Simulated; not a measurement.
# Na2H4P2, r2SCAN: a self-consistent calculation at fixed positions

Program: an electronic-structure code (development build), plane waves with its own PAW datasets. The cell is a known structure type with other elements put in, at an estimated volume. It was generated, and needn't be a real material.

## Input

Lengths are in Å, energies in eV and positions fractional. Keys for the starting density, mixing and convergence are left out.

```yaml
crystal:
  lattice:
    - [-2.445045, 2.445045, 3.430469]
    - [2.445045, -2.445045, 3.430469]
    - [2.445045, 2.445045, -3.430469]
  atoms:
    - { symbol: Na, position: [0.5, 0.5, 0.0] }
    - { symbol: Na, position: [0.25, 0.75, 0.5] }
    - { symbol: H, position: [0.375, 0.2489, 0.3739] }
    - { symbol: H, position: [0.7511, 0.125, 0.1261] }
    - { symbol: H, position: [0.875, 0.0011, 0.6261] }
    - { symbol: H, position: [0.9989, 0.625, 0.8739] }
    - { symbol: P, position: [0.0, 0.0, 0.0] }
    - { symbol: P, position: [0.75, 0.25, 0.5] }
kpoints:
  mp_grid: { grid: [5, 5, 5], shift: [0.0, 0.0, 0.0] }
magnetization:
  spin_polarized: false
scf:
  occupations: { method: fermi_dirac }
  lower_state_search: "off"
hamiltonian:
  pseudopotentials: { kind: paw }
  xc: r2scan
basis:
  ecutwfc: 500
```

## Result

- Free energy: -4556.0016 eV per cell, -569.5002 eV per atom (its zero depends on the PAW datasets)
- Energy extrapolated to zero smearing: -4555.9960 eV per cell
- Valence electrons: 32
- k-points at the start of the run: 18
- Spin: not polarised

Electrons near each atom are the smooth valence density's integral over a sphere (radii in Å: Na 1.40, H 0.66, P 1.39). The spheres may overlap, only waves up to 11 Å⁻¹ are summed, and the values aren't ionic charges.

| Atom | Electrons |
|---|---|
| Na 1 | 8.35 |
| Na 2 | 8.35 |
| H 3 | 0.72 |
| H 4 | 0.72 |
| H 5 | 0.72 |
| H 6 | 0.72 |
| P 7 | 5.05 |
| P 8 | 5.05 |

Long-wave Fourier components of the smooth valence density, as its integral over the cell times exp(-iG·r), in electrons:

| h k l | d, Å | Re | Im |
|---|---|---|---|
| 0 1 0 | 3.982 | -3.66 | 3.66 |
| 0 1 -1 | 3.982 | -3.66 | -3.66 |
| 1 0 0 | 3.982 | -3.66 | -3.66 |
| 1 0 -1 | 3.982 | -3.66 | 3.66 |
| 1 -1 -1 | 2.445 | 13.0 | 0.00 |
| 1 -1 1 | 2.445 | 13.0 | 0.00 |
| 0 2 -1 | 2.435 | 14.0 | -1.54 |
| 1 1 0 | 2.435 | 14.0 | 1.54 |
| 1 1 -2 | 2.435 | 14.0 | 1.54 |
| 2 0 -1 | 2.435 | 14.0 | -1.54 |
| 0 1 1 | 2.084 | -6.12 | -4.83 |
| 1 -2 0 | 2.084 | -4.83 | 6.12 |
| 2 -1 -1 | 2.084 | -4.83 | -6.12 |
| 1 0 1 | 2.084 | -4.83 | 6.12 |

This state isn't known to be the ground state.
